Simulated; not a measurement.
# MnO3Ca, PBE: a self-consistent calculation at fixed positions

Program: an electronic-structure code (development build), plane waves with its own PAW datasets. The cell is a known structure type with other elements put in, at an estimated volume. It was generated, and needn't be a real material.

## Input

Lengths are in Å, energies in eV and positions fractional. Keys for the starting density, mixing and convergence are left out.

```yaml
crystal:
  lattice:
    - [3.79389857, 0.0, 0.0]
    - [0.0, 3.79389857, 0.0]
    - [0.0, 0.0, 3.79389857]
  atoms:
    - { symbol: Mn, position: [0.0, 0.0, 0.0], spin: 3.0 }
    - { symbol: O, position: [0.5, 0.0, 0.0] }
    - { symbol: O, position: [0.0, 0.5, 0.0] }
    - { symbol: O, position: [0.0, 0.0, 0.5] }
    - { symbol: Ca, position: [0.5, 0.5, 0.5] }
kpoints:
  mp_grid: { grid: [5, 5, 5], shift: [0.5, 0.5, 0.5] }
magnetization:
  spin_polarized: true
scf:
  occupations: { method: fermi_dirac }
hamiltonian:
  pseudopotentials: { kind: paw }
  xc: pbe
basis:
  ecutwfc: 420
```

## Result

- Free energy: -7421.6612 eV per cell, -1484.3322 eV per atom (its zero depends on the PAW datasets)
- Energy extrapolated to zero smearing: -7421.6524 eV per cell
- Valence electrons: 43
- k-points at the start of the run: 10
- Spin: collinear
- Total spin moment of the cell: about 3.0 μB

Electrons near each atom are the smooth valence density's integral over a sphere (radii in Å: Mn 1.40, O 0.95, Ca 1.40). The spheres may overlap, only waves up to 11 Å⁻¹ are summed, and the values aren't ionic charges. The spin moments are the program's own, from other spheres that don't overlap.

| Atom | Electrons | Spin moment, μB |
|---|---|---|
| Mn 1 | 15.84 | 2.35 |
| O 2 | 5.70 | 0.08 |
| O 3 | 5.70 | 0.08 |
| O 4 | 5.70 | 0.08 |
| Ca 5 | 8.38 | 0.01 |

Long-wave Fourier components of the smooth valence density, as its integral over the cell times exp(-iG·r), in electrons:

| h k l | d, Å | Re | Im |
|---|---|---|---|
| 0 0 1 | 3.794 | 9.88 | 0.00 |
| 0 1 0 | 3.794 | 9.88 | 0.00 |
| 1 0 0 | 3.794 | 9.88 | 0.00 |
| 0 1 1 | 2.683 | 10.4 | 0.00 |
| 0 1 -1 | 2.683 | 10.4 | 0.00 |
| 1 0 1 | 2.683 | 10.4 | 0.00 |
| 1 0 -1 | 2.683 | 10.4 | 0.00 |
| 1 1 0 | 2.683 | 10.4 | 0.00 |
| 1 -1 0 | 2.683 | 10.4 | 0.00 |
| 1 1 1 | 2.190 | -6.14 | 0.00 |
| 1 1 -1 | 2.190 | -6.14 | 0.00 |
| 1 -1 1 | 2.190 | -6.14 | 0.00 |
| 1 -1 -1 | 2.190 | -6.14 | 0.00 |
| 0 0 2 | 1.897 | 18.7 | 0.00 |

This state isn't known to be the ground state.
